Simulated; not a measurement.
# Si4Zr, a composed functional: a self-consistent calculation at fixed positions

Program: an electronic-structure code (development build), plane waves with its own PAW datasets. The cell is a known structure type with other elements put in, at an estimated volume. It was generated, and needn't be a real material.

## Input

Lengths are in Å, energies in eV and positions fractional. Keys for the starting density, mixing and convergence are left out.

```yaml
crystal:
  lattice:
    - [1.46857, 3.403494, 3.147094]
    - [1.46857, -3.403494, 3.147094]
    - [2.02117, 0.0, -3.147094]
  atoms:
    - { symbol: Si, position: [0.5427, 0.8569, 0.2029] }
    - { symbol: Si, position: [0.1431, 0.4573, 0.7971] }
    - { symbol: Si, position: [0.4573, 0.1431, 0.7971] }
    - { symbol: Si, position: [0.8569, 0.5427, 0.2029] }
    - { symbol: Zr, position: [0.0, 0.0, 0.0] }
kpoints:
  mp_grid: { grid: [4, 4, 6], shift: [0.0, 0.0, 0.5] }
magnetization:
  spin_polarized: false
scf:
  occupations: { method: fermi_dirac }
  lower_state_search: "off"
hamiltonian:
  pseudopotentials: { kind: paw }
  xc: { exchange: rpbe, correlation: pbe }
basis:
  ecutwfc: 420
```

## Result

- Free energy: -6745.1803 eV per cell, -1349.0361 eV per atom (its zero depends on the PAW datasets)
- Energy extrapolated to zero smearing: -6745.1451 eV per cell
- Valence electrons: 28
- k-points at the start of the run: 30
- Spin: not polarised

Electrons near each atom are the smooth valence density's integral over a sphere (radii in Å: Si 1.40, Zr 1.40). The spheres may overlap, only waves up to 11 Å⁻¹ are summed, and the values aren't ionic charges.

| Atom | Electrons |
|---|---|
| Si 1 | 4.07 |
| Si 2 | 4.07 |
| Si 3 | 4.07 |
| Si 4 | 4.07 |
| Zr 5 | 10.54 |

Long-wave Fourier components of the smooth valence density, as its integral over the cell times exp(-iG·r), in electrons:

| h k l | d, Å | Re | Im |
|---|---|---|---|
| 0 1 0 | 4.447 | 6.97 | 0.00 |
| 1 0 0 | 4.447 | 6.97 | 0.00 |
| 1 -1 0 | 3.404 | 4.54 | 0.00 |
| 0 1 -1 | 3.278 | 3.53 | 0.00 |
| 1 0 -1 | 3.278 | 3.53 | 0.00 |
| 0 0 1 | 3.162 | 7.85 | 0.00 |
| 1 1 -1 | 3.147 | 8.00 | 0.00 |
| 1 1 0 | 2.936 | 2.51 | 0.00 |
| 1 -1 1 | 2.317 | 3.92 | 0.00 |
| 1 -1 -1 | 2.317 | 3.92 | 0.00 |
| 0 2 -1 | 2.311 | 3.87 | 0.00 |
| 2 0 -1 | 2.311 | 3.87 | 0.00 |
| 0 2 0 | 2.223 | 4.06 | 0.00 |
| 2 0 0 | 2.223 | 4.06 | 0.00 |

This state isn't known to be the ground state.
